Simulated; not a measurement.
# CaBi2Ge6, a composed functional: a self-consistent calculation at fixed positions

Program: an electronic-structure code (development build), plane waves with its own PAW datasets. The cell is a known structure type with other elements put in, then strained and with its atoms displaced. It was generated, and needn't be a real material.

## Input

Lengths are in Å, energies in eV and positions fractional. Keys for the starting density, mixing and convergence are left out.

```yaml
crystal:
  lattice:
    - [6.062111, 0.011183, 0.000545]
    - [-3.021371, 5.260025, -0.002133]
    - [0.000522, -0.002058, 5.810753]
  atoms:
    - { symbol: Ca, position: [0.997137, 0.998758, 0.004664] }
    - { symbol: Bi, position: [0.335217, 0.665196, 0.493457] }
    - { symbol: Bi, position: [0.684081, 0.363512, 0.509011] }
    - { symbol: Ge, position: [0.36407, 0.983575, 0.300308] }
    - { symbol: Ge, position: [0.002648, 0.375617, 0.308179] }
    - { symbol: Ge, position: [0.620261, 0.607933, 0.270693] }
    - { symbol: Ge, position: [0.031113, 0.635155, 0.697145] }
    - { symbol: Ge, position: [0.640833, 0.99551, 0.725712] }
    - { symbol: Ge, position: [0.387615, 0.389115, 0.735959] }
kpoints:
  mp_grid: { grid: [2, 2, 2], shift: [0, 0, 0] }
magnetization:
  spin_polarized: false
scf:
  occupations: { method: gaussian, width: 0.1943 }
hamiltonian:
  pseudopotentials: { kind: paw }
  xc:
    exchange: pbe
    correlation: pbe
    exx: [{ coeff: 0.192, omega: 0.807 }, { coeff: 0.082 }]
basis:
  ecutwfc: 420
```

## Result

The hybrid ran on the mesh above. Its free energy and density were then corrected to a 4×4×3 mesh, by adding the change that a PBE run showed between the two meshes.

- Free energy: -52359.8978 eV per cell, -5817.7664 eV per atom (its zero depends on the PAW datasets)
- Valence electrons: 124
- k-points at the start of the run: 8
- Spin: not polarised

Electrons near each atom are the smooth valence density's integral over a sphere (radii in Å: Ca 1.40, Bi 1.40, Ge 1.40). The spheres may overlap, only waves up to 11 Å⁻¹ are summed, and the values aren't ionic charges.

| Atom | Electrons |
|---|---|
| Ca 1 | 8.59 |
| Bi 2 | 14.36 |
| Bi 3 | 14.10 |
| Ge 4 | 13.46 |
| Ge 5 | 13.71 |
| Ge 6 | 13.54 |
| Ge 7 | 13.88 |
| Ge 8 | 13.20 |
| Ge 9 | 13.37 |

Long-wave Fourier components of the smooth valence density, as its integral over the cell times exp(-iG·r), in electrons:

| h k l | d, Å | Re | Im |
|---|---|---|---|
| 0 0 1 | 5.811 | -33.2 | 0.61 |
| 0 1 0 | 5.266 | -16.9 | 3.29 |
| 1 0 0 | 5.262 | -12.4 | -1.08 |
| 1 -1 0 | 5.245 | -12.9 | 1.55 |
| 0 1 -1 | 3.903 | 19.8 | -2.20 |
| 1 0 -1 | 3.901 | 14.0 | 1.95 |
| 0 1 1 | 3.901 | 20.5 | -0.95 |
| 1 0 1 | 3.900 | 12.7 | 0.58 |
| 1 -1 1 | 3.895 | 20.2 | 0.56 |
| 1 -1 -1 | 3.893 | 24.5 | 1.08 |
| 1 1 0 | 3.043 | 0.28 | -1.20 |
| 1 -2 0 | 3.033 | -7.14 | 4.53 |
| 2 -1 0 | 3.031 | -10.3 | 3.54 |
| 0 0 2 | 2.905 | -29.2 | 3.46 |

This state isn't known to be the ground state.
